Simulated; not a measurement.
# Fe4Na4O8, PBE +U: a self-consistent calculation at fixed positions

Program: an electronic-structure code (development build), plane waves with its own PAW datasets. The cell matches entry 1008927 of the Crystallography Open Database, at 1.020 times its volume per atom.

## Input

Lengths are in Å, energies in eV and positions fractional. Keys for the starting density, mixing and convergence are left out.

```yaml
crystal:
  lattice:
    - [5.70868899, 0.0, 0.0]
    - [0.0, 7.18215879, 0.0]
    - [0.0, 0.0, 5.4117808]
  atoms:
    - { symbol: Fe, position: [0.062, 0.13, 0.0], spin: 4.0 }
    - { symbol: Fe, position: [0.938, 0.87, 0.5], spin: -4.0 }
    - { symbol: Fe, position: [0.438, 0.63, 0.5], spin: 4.0 }
    - { symbol: Fe, position: [0.562, 0.37, 0.0], spin: -4.0 }
    - { symbol: Na, position: [0.416, 0.151, 0.489] }
    - { symbol: Na, position: [0.584, 0.849, 0.989] }
    - { symbol: Na, position: [0.084, 0.651, 0.989] }
    - { symbol: Na, position: [0.916, 0.349, 0.489] }
    - { symbol: O, position: [0.043, 0.084, 0.339] }
    - { symbol: O, position: [0.957, 0.916, 0.839] }
    - { symbol: O, position: [0.457, 0.584, 0.839] }
    - { symbol: O, position: [0.543, 0.416, 0.339] }
    - { symbol: O, position: [0.38, 0.153, 0.927] }
    - { symbol: O, position: [0.62, 0.847, 0.427] }
    - { symbol: O, position: [0.12, 0.653, 0.427] }
    - { symbol: O, position: [0.88, 0.347, 0.927] }
kpoints:
  mp_grid: { grid: [3, 3, 4], shift: [0.0, 0.5, 0.5] }
magnetization:
  spin_polarized: true
scf:
  occupations: { method: fermi_dirac }
hamiltonian:
  pseudopotentials: { kind: paw }
  xc: pbe
  hubbard:
    projectors: all-electron-ortho-atomic
    sites: [{ species: Fe, l: d, u_eff: 3.85 }]
basis:
  ecutwfc: 420
```

## Result

- Free energy: -28404.1015 eV per cell, -1775.2563 eV per atom (its zero depends on the PAW datasets)
- Energy extrapolated to zero smearing: -28404.1015 eV per cell
- Valence electrons: 148
- k-points at the start of the run: 12
- Spin: collinear
- Total spin moment of the cell: about 0.0 μB

Electrons near each atom are the smooth valence density's integral over a sphere (radii in Å: Fe 1.40, Na 1.40, O 0.95). The spheres may overlap, only waves up to 11 Å⁻¹ are summed, and the values aren't ionic charges. The spin moments are the program's own, from other spheres that don't overlap.

| Atom | Electrons | Spin moment, μB |
|---|---|---|
| Fe 1 | 16.24 | 3.58 |
| Fe 2 | 16.24 | -3.58 |
| Fe 3 | 16.24 | 3.58 |
| Fe 4 | 16.24 | -3.58 |
| Na 5 | 8.42 | 0.00 |
| Na 6 | 8.42 | 0.00 |
| Na 7 | 8.42 | 0.00 |
| Na 8 | 8.42 | 0.00 |
| O 9 | 5.73 | 0.00 |
| O 10 | 5.73 | 0.00 |
| O 11 | 5.73 | 0.00 |
| O 12 | 5.73 | 0.00 |
| O 13 | 5.69 | 0.01 |
| O 14 | 5.69 | -0.01 |
| O 15 | 5.69 | 0.01 |
| O 16 | 5.69 | -0.01 |

Long-wave Fourier components of the smooth valence density, as its integral over the cell times exp(-iG·r), in electrons:

| h k l | d, Å | Re | Im |
|---|---|---|---|
| 1 1 0 | 4.469 | 27.1 | 0.00 |
| 1 -1 0 | 4.469 | 27.1 | 0.00 |
| 0 1 1 | 4.322 | -3.10 | -23.7 |
| 0 1 -1 | 4.322 | 3.10 | -23.7 |
| 0 2 0 | 3.591 | -9.14 | 0.00 |
| 1 1 1 | 3.446 | -1.03 | -8.68 |
| 1 1 -1 | 3.446 | 1.03 | -8.68 |
| 1 -1 1 | 3.446 | -1.03 | -8.68 |
| 1 -1 -1 | 3.446 | 1.03 | -8.68 |
| 1 2 0 | 3.040 | -46.0 | 0.00 |
| 1 -2 0 | 3.040 | 46.0 | 0.00 |
| 2 0 0 | 2.854 | 60.0 | 0.00 |
| 0 0 2 | 2.706 | 70.1 | 32.3 |
| 2 1 0 | 2.652 | 6.04 | 0.00 |

This state isn't known to be the ground state.
